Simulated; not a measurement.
# Pr4F5S4, PBE: a self-consistent calculation at fixed positions

Program: an electronic-structure code (development build), plane waves with its own PAW datasets. The system is an isolated atom, molecule or cluster in a periodic box.

## Input

Lengths are in Å, energies in eV and positions fractional. Keys for the starting density, mixing and convergence are left out.

```yaml
crystal:
  lattice:
    - [15.195139, 0.0, 0.0]
    - [0.0, 15.130849, 0.0]
    - [0.0, 0.0, 14.946914]
  atoms:
    - { symbol: Pr, position: [0.46244651, 0.493883885, 0.675155965] }
    - { symbol: F, position: [0.385084666, 0.604824131, 0.588315633] }
    - { symbol: S, position: [0.580217996, 0.679104866, 0.522102556] }
    - { symbol: S, position: [0.319537436, 0.417024919, 0.5787667] }
    - { symbol: Pr, position: [0.466152031, 0.320895134, 0.487753589] }
    - { symbol: F, position: [0.507878081, 0.473511382, 0.512799432] }
    - { symbol: F, position: [0.384695282, 0.425586476, 0.389534771] }
    - { symbol: S, position: [0.565324779, 0.498215897, 0.324844035] }
    - { symbol: Pr, position: [0.421197166, 0.580532817, 0.417405081] }
    - { symbol: F, position: [0.623695131, 0.52398866, 0.661438212] }
    - { symbol: S, position: [0.55844963, 0.322669664, 0.661377425] }
    - { symbol: F, position: [0.619305141, 0.353117484, 0.448616927] }
    - { symbol: Pr, position: [0.680462564, 0.496455499, 0.487392008] }
kpoints:
  mp_grid: { grid: [1, 1, 1], shift: [0.0, 0.0, 0.0] }
magnetization:
  spin_polarized: false
scf:
  occupations: { method: gaussian, width: 0.1475 }
  lower_state_search: "off"
hamiltonian:
  pseudopotentials: { kind: paw }
  xc: pbe
basis:
  ecutwfc: 420
```

## Result

- Free energy: -35395.8226 eV per cell, -2722.7556 eV per atom (its zero depends on the PAW datasets)
- Energy extrapolated to zero smearing: -35395.3152 eV per cell
- Valence electrons: 111
- k-points at the start of the run: 1
- Spin: not polarised

Electrons near each atom are the smooth valence density's integral over a sphere (radii in Å: Pr 1.40, F 0.96, S 1.32). The spheres may overlap, only waves up to 11 Å⁻¹ are summed, and the values aren't ionic charges.

| Atom | Electrons |
|---|---|
| Pr 1 | 10.26 |
| F 2 | 6.64 |
| S 3 | 5.01 |
| S 4 | 5.13 |
| Pr 5 | 10.28 |
| F 6 | 6.70 |
| F 7 | 6.65 |
| S 8 | 5.13 |
| Pr 9 | 10.25 |
| F 10 | 6.62 |
| S 11 | 5.10 |
| F 12 | 6.66 |
| Pr 13 | 10.24 |

Long-wave Fourier components of the smooth valence density, as its integral over the cell times exp(-iG·r), in electrons:

| h k l | d, Å | Re | Im |
|---|---|---|---|
| 1 0 0 | 15.195 | -86.5 | 2.84 |
| 0 1 0 | 15.131 | -86.7 | -13.5 |
| 0 0 1 | 14.947 | -86.2 | 10.1 |
| 1 1 0 | 10.722 | 67.2 | 9.01 |
| 1 -1 0 | 10.722 | 65.2 | -13.0 |
| 1 0 1 | 10.656 | 65.6 | -10.3 |
| 1 0 -1 | 10.656 | 66.3 | 5.92 |
| 0 1 1 | 10.633 | 66.4 | 3.03 |
| 0 1 -1 | 10.633 | 65.1 | 18.4 |
| 1 1 1 | 8.712 | -50.5 | -1.10 |
| 1 1 -1 | 8.712 | -48.5 | -12.9 |
| 1 -1 1 | 8.712 | -47.6 | 16.5 |
| 1 -1 -1 | 8.712 | -49.5 | 4.10 |
| 2 0 0 | 7.598 | 34.9 | 0.27 |

This state isn't known to be the ground state.
